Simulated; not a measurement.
# FeO2Ag, HSE06: a self-consistent calculation at fixed positions

Program: an electronic-structure code (development build), plane waves with its own PAW datasets. The cell is a known structure type with other elements put in, at an estimated volume. It was generated, and needn't be a real material.

## Input

Lengths are in Å, energies in eV and positions fractional. Keys for the starting density, mixing and convergence are left out.

```yaml
crystal:
  lattice:
    - [2.93194909, 0.0, 0.0]
    - [-1.46597455, 2.53914671, 0.0]
    - [0.0, -1.69276085, 6.06034381]
  atoms:
    - { symbol: Fe, position: [0.5, 0.0, 0.5], spin: 4.0 }
    - { symbol: O, position: [0.1119, 0.2238, 0.3357] }
    - { symbol: O, position: [0.8881, 0.7762, 0.6643] }
    - { symbol: Ag, position: [0.0, 0.0, 0.0] }
kpoints:
  mp_grid: { grid: [7, 7, 3], shift: [0, 0, 0] }
magnetization:
  spin_polarized: true
scf:
  occupations: { method: fermi_dirac }
hamiltonian:
  pseudopotentials: { kind: paw }
  xc: hse06
basis:
  ecutwfc: 420
```

## Result

- Free energy: -13206.4590 eV per cell, -3301.6147 eV per atom (its zero depends on the PAW datasets)
- Energy extrapolated to zero smearing: -13206.4590 eV per cell
- Valence electrons: 47
- k-points at the start of the run: 44
- Spin: collinear
- Total spin moment of the cell: about 5.0 μB

Electrons near each atom are the smooth valence density's integral over a sphere (radii in Å: Fe 1.40, O 0.95, Ag 1.40). The spheres may overlap, only waves up to 11 Å⁻¹ are summed, and the values aren't ionic charges. The spin moments are the program's own, from other spheres that don't overlap.

| Atom | Electrons | Spin moment, μB |
|---|---|---|
| Fe 1 | 16.24 | 4.00 |
| O 2 | 5.84 | 0.30 |
| O 3 | 5.84 | 0.30 |
| Ag 4 | 18.27 | 0.03 |

Long-wave Fourier components of the smooth valence density, as its integral over the cell times exp(-iG·r), in electrons:

| h k l | d, Å | Re | Im |
|---|---|---|---|
| 0 0 1 | 6.060 | -3.14 | 0.00 |
| 0 0 2 | 3.030 | 19.7 | 0.00 |
| 0 1 -1 | 2.515 | 6.91 | 0.00 |
| 1 0 0 | 2.515 | 6.91 | 0.00 |
| 1 -1 0 | 2.515 | 6.91 | 0.00 |
| 1 -1 1 | 2.446 | 21.7 | 0.00 |
| 0 1 0 | 2.446 | 21.7 | 0.00 |
| 1 0 -1 | 2.446 | 21.7 | 0.00 |
| 1 0 1 | 2.217 | 12.1 | 0.00 |
| 0 1 -2 | 2.217 | 12.1 | 0.00 |
| 1 -1 -1 | 2.217 | 12.1 | 0.00 |
| 0 1 1 | 2.082 | -5.77 | 0.00 |
| 1 0 -2 | 2.082 | -5.77 | 0.00 |
| 1 -1 2 | 2.082 | -5.77 | 0.00 |

This state isn't known to be the ground state. A hybrid can settle in a wrong state on a partly filled d or f shell, so these values are doubtful.
